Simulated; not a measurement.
# Al2B2O6, LDA: a self-consistent calculation at fixed positions

Program: an electronic-structure code (development build), plane waves with its own PAW datasets. The cell is a known structure type with other elements put in, at an estimated volume, with no exact symmetry. It was generated, and needn't be a real material.

## Input

Lengths are in Å, energies in eV and positions fractional. Keys for the starting density, mixing and convergence are left out.

```yaml
crystal:
  lattice:
    - [4.43668655, -0.00326559, -0.0012828]
    - [-2.221171, 3.85049262, -0.00316762]
    - [-2.22060232, 1.28007168, 4.55523985]
  atoms:
    - { symbol: Al, position: [0.987497, 0.023325, 0.985036] }
    - { symbol: Al, position: [0.485579, 0.481782, 0.502975] }
    - { symbol: B, position: [0.24822, 0.766581, 0.717267] }
    - { symbol: B, position: [0.716089, 0.249397, 0.22898] }
    - { symbol: O, position: [0.914357, 0.74975, 0.736351] }
    - { symbol: O, position: [0.214234, 0.450136, 0.721081] }
    - { symbol: O, position: [0.567663, 0.089049, 0.72623] }
    - { symbol: O, position: [0.029835, 0.250871, 0.241027] }
    - { symbol: O, position: [0.726169, 0.558346, 0.238714] }
    - { symbol: O, position: [0.426503, 0.933149, 0.248663] }
kpoints:
  mp_grid: { grid: [5, 5, 4], shift: [0.0, 0.5, 0.5] }
magnetization:
  spin_polarized: false
scf:
  occupations: { method: cold, width: 0.2181 }
  lower_state_search: "off"
hamiltonian:
  pseudopotentials: { kind: paw }
  xc: lda
basis:
  ecutwfc: 420
```

## Result

- Free energy: -4669.4736 eV per cell, -466.9474 eV per atom (its zero depends on the PAW datasets)
- Energy extrapolated to zero smearing: -4669.4736 eV per cell
- Valence electrons: 48
- k-points at the start of the run: 50
- Spin: not polarised

Electrons near each atom are the smooth valence density's integral over a sphere (radii in Å: Al 1.40, B 1.15, O 0.95). The spheres may overlap, only waves up to 11 Å⁻¹ are summed, and the values aren't ionic charges.

| Atom | Electrons |
|---|---|
| Al 1 | 3.61 |
| Al 2 | 4.06 |
| B 3 | 4.93 |
| B 4 | 5.55 |
| O 5 | 5.88 |
| O 6 | 6.01 |
| O 7 | 5.99 |
| O 8 | 5.98 |
| O 9 | 5.95 |
| O 10 | 5.96 |

Long-wave Fourier components of the smooth valence density, as its integral over the cell times exp(-iG·r), in electrons:

| h k l | d, Å | Re | Im |
|---|---|---|---|
| 0 0 1 | 4.556 | -1.65 | -0.09 |
| 0 1 0 | 3.707 | -0.53 | -0.60 |
| 1 -1 -1 | 3.702 | 0.42 | -0.08 |
| 1 0 0 | 3.697 | 0.26 | 1.56 |
| 1 -1 0 | 3.353 | -4.79 | 0.05 |
| 1 0 -1 | 3.351 | -2.95 | -0.36 |
| 0 1 1 | 3.351 | -3.38 | -0.54 |
| 0 1 -1 | 2.558 | 3.58 | 0.04 |
| 1 -1 -2 | 2.554 | 4.18 | -0.80 |
| 1 0 1 | 2.551 | 3.84 | 1.92 |
| 0 0 2 | 2.278 | -22.4 | -4.42 |
| 1 0 -2 | 2.229 | -0.08 | -1.14 |
| 1 -1 1 | 2.229 | 0.66 | -0.49 |
| 0 1 2 | 2.227 | -0.18 | 0.94 |

This state isn't known to be the ground state.
